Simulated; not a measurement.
# CdCrF6W, a composed functional: a self-consistent calculation at fixed positions

Program: an electronic-structure code (development build), plane waves with its own PAW datasets. The cell is a crystal's, with a point defect. It was generated, and needn't be a real material.

## Input

Lengths are in Å, energies in eV and positions fractional. Keys for the starting density, mixing and convergence are left out.

```yaml
crystal:
  lattice:
    - [2.689015, 4.679175, -0.018464]
    - [-2.651384, 4.657449, -0.01602]
    - [-0.014774, -3.130381, 4.920096]
  atoms:
    - { symbol: Cd, position: [0.495223, 0.497083, 0.481957] }
    - { symbol: Cr, position: [9.3e-05, 0.991721, 0.984889] }
    - { symbol: F, position: [0.204081, 0.620157, 0.774151] }
    - { symbol: F, position: [0.93816, 0.22745, 0.772876] }
    - { symbol: F, position: [0.623325, 0.933306, 0.796242] }
    - { symbol: F, position: [0.788571, 0.388135, 0.252839] }
    - { symbol: F, position: [0.055995, 0.76527, 0.221314] }
    - { symbol: F, position: [0.378783, 0.073669, 0.218123] }
    - { symbol: W, position: [0.324822, 0.312982, 0.901659] }
kpoints:
  mp_grid: { grid: [4, 4, 4], shift: [0.5, 0.5, 0.0] }
magnetization:
  spin_polarized: false
scf:
  occupations: { method: fermi_dirac }
  lower_state_search: "off"
hamiltonian:
  pseudopotentials: { kind: paw }
  xc: { exchange: { rpw86: 0.78, rpbe: 0.22 }, correlation: lyp }
basis:
  ecutwfc: 420
```

## Result

- Free energy: -27006.3827 eV per cell, -3000.7092 eV per atom (its zero depends on the PAW datasets)
- Energy extrapolated to zero smearing: -27006.1908 eV per cell
- Valence electrons: 90
- k-points at the start of the run: 32
- Spin: not polarised

Electrons near each atom are the smooth valence density's integral over a sphere (radii in Å: Cd 1.40, Cr 1.40, F 0.96, W 1.40). The spheres may overlap, only waves up to 11 Å⁻¹ are summed, and the values aren't ionic charges.

| Atom | Electrons |
|---|---|
| Cd 1 | 18.66 |
| Cr 2 | 14.07 |
| F 3 | 6.89 |
| F 4 | 6.75 |
| F 5 | 6.84 |
| F 6 | 6.69 |
| F 7 | 6.69 |
| F 8 | 6.70 |
| W 9 | 12.83 |

Long-wave Fourier components of the smooth valence density, as its integral over the cell times exp(-iG·r), in electrons:

| h k l | d, Å | Re | Im |
|---|---|---|---|
| 0 0 1 | 4.909 | 9.39 | 4.69 |
| 1 1 -1 | 4.459 | -3.27 | 11.2 |
| 1 0 0 | 4.430 | -3.53 | -8.98 |
| 0 1 0 | 4.404 | -5.35 | -8.90 |
| 1 0 -1 | 3.941 | 18.8 | -7.56 |
| 1 1 0 | 3.929 | 19.9 | 8.86 |
| 0 1 -1 | 3.918 | 21.6 | -6.27 |
| 1 1 -2 | 2.901 | 24.9 | 2.36 |
| 1 0 1 | 2.881 | 22.2 | -4.33 |
| 0 1 1 | 2.875 | 24.5 | -2.15 |
| 2 1 -1 | 2.698 | 12.9 | -3.69 |
| 1 2 -1 | 2.679 | 12.3 | -3.10 |
| 1 -1 0 | 2.670 | 12.9 | -1.31 |
| 1 0 -2 | 2.493 | -10.8 | 1.65 |

This state isn't known to be the ground state.
